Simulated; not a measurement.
# Fe2Ga6O6, PBE: a self-consistent calculation at fixed positions

Program: an electronic-structure code (development build), plane waves with its own PAW datasets. The cell is a known structure type with other elements put in, then strained and with its atoms displaced. It was generated, and needn't be a real material.

## Input

Lengths are in Å, energies in eV and positions fractional. Keys for the starting density, mixing and convergence are left out.

```yaml
crystal:
  lattice:
    - [3.073019, 4.859759, -0.044586]
    - [2.859048, -4.722523, -0.009899]
    - [1.202674, 0.046549, -5.319889]
  atoms:
    - { symbol: Fe, position: [0.169955, 0.169437, 0.859282] }
    - { symbol: Fe, position: [0.819139, 0.821546, 0.147083] }
    - { symbol: Ga, position: [0.377424, 0.371477, 0.346338] }
    - { symbol: Ga, position: [0.642375, 0.630599, 0.639586] }
    - { symbol: Ga, position: [0.184545, 0.812189, 0.516386] }
    - { symbol: Ga, position: [0.813113, 0.185314, 0.501387] }
    - { symbol: O, position: [0.43851, 0.160959, 0.737322] }
    - { symbol: O, position: [0.850207, 0.577974, 0.264276] }
    - { symbol: O, position: [0.554607, 0.838723, 0.281247] }
    - { symbol: O, position: [0.146538, 0.419628, 0.725424] }
    - { symbol: Ga, position: [0.268287, 0.745695, 0.992997] }
    - { symbol: Ga, position: [0.736914, 0.259761, 0.994345] }
    - { symbol: O, position: [0.893633, 0.883797, 0.834888] }
    - { symbol: O, position: [0.090041, 0.08326, 0.164471] }
kpoints:
  mp_grid: { grid: [4, 4, 4], shift: [0.0, 0.5, 0.0] }
magnetization:
  spin_polarized: false
scf:
  occupations: { method: fermi_dirac }
  lower_state_search: "off"
hamiltonian:
  pseudopotentials: { kind: paw }
  xc: pbe
basis:
  ecutwfc: 420
```

## Result

- Free energy: -35045.3298 eV per cell, -2503.2378 eV per atom (its zero depends on the PAW datasets)
- Energy extrapolated to zero smearing: -35045.2048 eV per cell
- Valence electrons: 146
- k-points at the start of the run: 32
- Spin: not polarised

Electrons near each atom are the smooth valence density's integral over a sphere (radii in Å: Fe 1.40, Ga 1.40, O 0.95). The spheres may overlap, only waves up to 11 Å⁻¹ are summed, and the values aren't ionic charges.

| Atom | Electrons |
|---|---|
| Fe 1 | 19.98 |
| Fe 2 | 20.36 |
| Ga 3 | 12.16 |
| Ga 4 | 12.27 |
| Ga 5 | 12.01 |
| Ga 6 | 11.98 |
| O 7 | 5.82 |
| O 8 | 5.94 |
| O 9 | 5.78 |
| O 10 | 5.87 |
| Ga 11 | 12.02 |
| Ga 12 | 12.03 |
| O 13 | 5.95 |
| O 14 | 6.04 |

Long-wave Fourier components of the smooth valence density, as its integral over the cell times exp(-iG·r), in electrons:

| h k l | d, Å | Re | Im |
|---|---|---|---|
| 0 0 1 | 5.309 | 6.54 | 1.26 |
| 1 0 0 | 5.038 | 9.24 | 1.75 |
| 0 1 0 | 4.851 | 9.95 | 1.36 |
| 1 -1 0 | 4.787 | 19.5 | -1.65 |
| 1 0 1 | 4.094 | 24.0 | 0.83 |
| 0 1 1 | 3.975 | 24.7 | 0.17 |
| 1 -1 1 | 3.567 | 3.94 | -2.58 |
| 1 -1 -1 | 3.543 | 1.83 | 1.83 |
| 1 0 -1 | 3.331 | -3.20 | -2.58 |
| 0 1 -1 | 3.285 | -1.72 | -1.37 |
| 1 1 0 | 2.885 | 9.19 | -0.90 |
| 2 -1 0 | 2.845 | -2.44 | 1.57 |
| 1 1 1 | 2.820 | 8.64 | -0.08 |
| 1 -2 0 | 2.744 | -4.96 | -0.35 |

This state isn't known to be the ground state.
